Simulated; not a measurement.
# Tb2Cu2Sb4, PBE: a self-consistent calculation at fixed positions

Program: an electronic-structure code (development build), plane waves with its own PAW datasets. The cell is strained, with displaced atoms. It was generated, and needn't be a real material.

## Input

Lengths are in Å, energies in eV and positions fractional. Keys for the starting density, mixing and convergence are left out.

```yaml
crystal:
  lattice:
    - [4.229565, 0.087377, 0.058317]
    - [0.087377, 4.054842, -0.032382]
    - [0.135477, -0.075227, 9.57128]
  atoms:
    - { symbol: Tb, position: [0.277068, 0.215094, 0.732097] }
    - { symbol: Tb, position: [0.763851, 0.737797, 0.271825] }
    - { symbol: Cu, position: [0.802767, 0.211301, 0.99264] }
    - { symbol: Cu, position: [0.263813, 0.75392, 0.012232] }
    - { symbol: Sb, position: [0.809962, 0.292907, 0.497672] }
    - { symbol: Sb, position: [0.24299, 0.761596, 0.510847] }
    - { symbol: Sb, position: [0.25736, 0.178989, 0.177287] }
    - { symbol: Sb, position: [0.693396, 0.710054, 0.828838] }
kpoints:
  mp_grid: { grid: [4, 5, 2], shift: [0.0, 0.0, 0.5] }
magnetization:
  spin_polarized: false
scf:
  occupations: { method: fermi_dirac }
  lower_state_search: "off"
hamiltonian:
  pseudopotentials: { kind: paw }
  xc: pbe
basis:
  ecutwfc: 420
```

## Result

- Free energy: -59068.4033 eV per cell, -7383.5504 eV per atom (its zero depends on the PAW datasets)
- Energy extrapolated to zero smearing: -59067.6334 eV per cell
- Valence electrons: 136
- k-points at the start of the run: 20
- Spin: not polarised

Electrons near each atom are the smooth valence density's integral over a sphere (radii in Å: Tb 1.40, Cu 1.40, Sb 1.40). The spheres may overlap, only waves up to 11 Å⁻¹ are summed, and the values aren't ionic charges.

| Atom | Electrons |
|---|---|
| Tb 1 | 17.11 |
| Tb 2 | 17.06 |
| Cu 3 | 18.58 |
| Cu 4 | 18.76 |
| Sb 5 | 13.37 |
| Sb 6 | 13.39 |
| Sb 7 | 13.37 |
| Sb 8 | 13.39 |

Long-wave Fourier components of the smooth valence density, as its integral over the cell times exp(-iG·r), in electrons:

| h k l | d, Å | Re | Im |
|---|---|---|---|
| 0 0 1 | 9.568 | 17.1 | 0.00 |
| 0 0 2 | 4.784 | 13.9 | -1.03 |
| 1 0 0 | 4.225 | 2.91 | -2.15 |
| 0 1 0 | 4.052 | 6.23 | 1.87 |
| 1 0 1 | 3.906 | 5.23 | -6.44 |
| 1 0 -1 | 3.825 | -10.0 | 5.63 |
| 0 1 -1 | 3.754 | -3.34 | 2.55 |
| 0 1 1 | 3.709 | 16.9 | -1.73 |
| 1 0 2 | 3.213 | -15.5 | -1.24 |
| 0 0 3 | 3.189 | 1.54 | 0.86 |
| 1 0 -2 | 3.123 | 35.8 | 0.65 |
| 0 1 -2 | 3.118 | 14.1 | 6.45 |
| 0 1 2 | 3.067 | -15.2 | -5.13 |
| 1 1 0 | 2.989 | 6.30 | -17.5 |

This state isn't known to be the ground state.
